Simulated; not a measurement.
# In2Sb4S8Br2, r2SCAN: a self-consistent calculation at fixed positions

Program: an electronic-structure code (development build), plane waves with its own PAW datasets. The cell is a slab in vacuum. It was generated, and needn't be a real material.

## Input

Lengths are in Å, energies in eV and positions fractional. Keys for the starting density, mixing and convergence are left out.

```yaml
crystal:
  lattice:
    - [10.47428, 0.0, 0.0]
    - [-4.640352, 10.422117, 0.0]
    - [0.0, 0.0, 20.60806662]
  atoms:
    - { symbol: In, position: [0.033979, 0.445917, 0.57508115] }
    - { symbol: In, position: [0.864288, 0.557922, 0.45677801] }
    - { symbol: Sb, position: [0.252519, 0.249323, 0.53427469] }
    - { symbol: Sb, position: [0.671935, 0.818108, 0.51525842] }
    - { symbol: Sb, position: [0.28886, 0.924056, 0.46918727] }
    - { symbol: Sb, position: [0.659723, 0.144874, 0.58754015] }
    - { symbol: S, position: [0.029693, 0.692888, 0.56987321] }
    - { symbol: S, position: [0.896426, 0.384332, 0.4841581] }
    - { symbol: S, position: [0.468295, 0.916494, 0.57426938] }
    - { symbol: S, position: [0.496258, 0.164613, 0.46891945] }
    - { symbol: S, position: [0.168258, 0.03541, 0.54517648] }
    - { symbol: S, position: [0.80494, 0.06241, 0.49575496] }
    - { symbol: S, position: [0.152147, 0.209962, 0.41245985] }
    - { symbol: S, position: [0.850746, 0.795143, 0.44549553] }
    - { symbol: Br, position: [0.286427, 0.537102, 0.51289008] }
    - { symbol: Br, position: [0.627431, 0.510915, 0.53683753] }
kpoints:
  mp_grid: { grid: [2, 2, 1], shift: [0.5, 0.5, 0.0] }
magnetization:
  spin_polarized: false
scf:
  occupations: { method: fermi_dirac }
  lower_state_search: "off"
hamiltonian:
  pseudopotentials: { kind: paw }
  xc: r2scan
efield:
  axis: 3
  dipole_correction: true
basis:
  ecutwfc: 500
```

## Result

- Free energy: -50047.3325 eV per cell, -3127.9583 eV per atom (its zero depends on the PAW datasets)
- Energy extrapolated to zero smearing: -50047.1463 eV per cell
- Valence electrons: 148
- k-points at the start of the run: 2
- Spin: not polarised

Electrons near each atom are the smooth valence density's integral over a sphere (radii in Å: In 1.40, Sb 1.40, S 1.32, Br 1.40). The spheres may overlap, only waves up to 11 Å⁻¹ are summed, and the values aren't ionic charges.

| Atom | Electrons |
|---|---|
| In 1 | 11.39 |
| In 2 | 11.38 |
| Sb 3 | 12.95 |
| Sb 4 | 12.81 |
| Sb 5 | 12.71 |
| Sb 6 | 12.74 |
| S 7 | 4.99 |
| S 8 | 5.48 |
| S 9 | 5.11 |
| S 10 | 4.99 |
| S 11 | 5.34 |
| S 12 | 5.04 |
| S 13 | 4.92 |
| S 14 | 5.12 |
| Br 15 | 6.04 |
| Br 16 | 6.03 |

Long-wave Fourier components of the smooth valence density, as its integral over the cell times exp(-iG·r), in electrons:

| h k l | d, Å | Re | Im |
|---|---|---|---|
| 0 0 1 | 20.608 | -138 | 13.8 |
| 0 1 0 | 10.422 | 6.38 | -7.58 |
| 0 0 2 | 10.304 | 111 | -23.1 |
| 1 0 0 | 9.569 | 6.15 | 2.76 |
| 0 1 1 | 9.300 | -0.16 | 5.40 |
| 0 1 -1 | 9.300 | -11.3 | 5.91 |
| 1 -1 0 | 9.140 | -12.6 | -7.07 |
| 1 0 1 | 8.679 | -7.10 | -5.54 |
| 1 0 -1 | 8.679 | -3.27 | 1.09 |
| 1 -1 1 | 8.355 | 3.17 | -3.11 |
| 1 -1 -1 | 8.355 | 16.5 | 16.8 |
| 0 1 2 | 7.327 | -5.88 | 0.05 |
| 0 1 -2 | 7.327 | 14.2 | -1.47 |
| 1 0 2 | 7.012 | 4.80 | 6.46 |

This state isn't known to be the ground state.
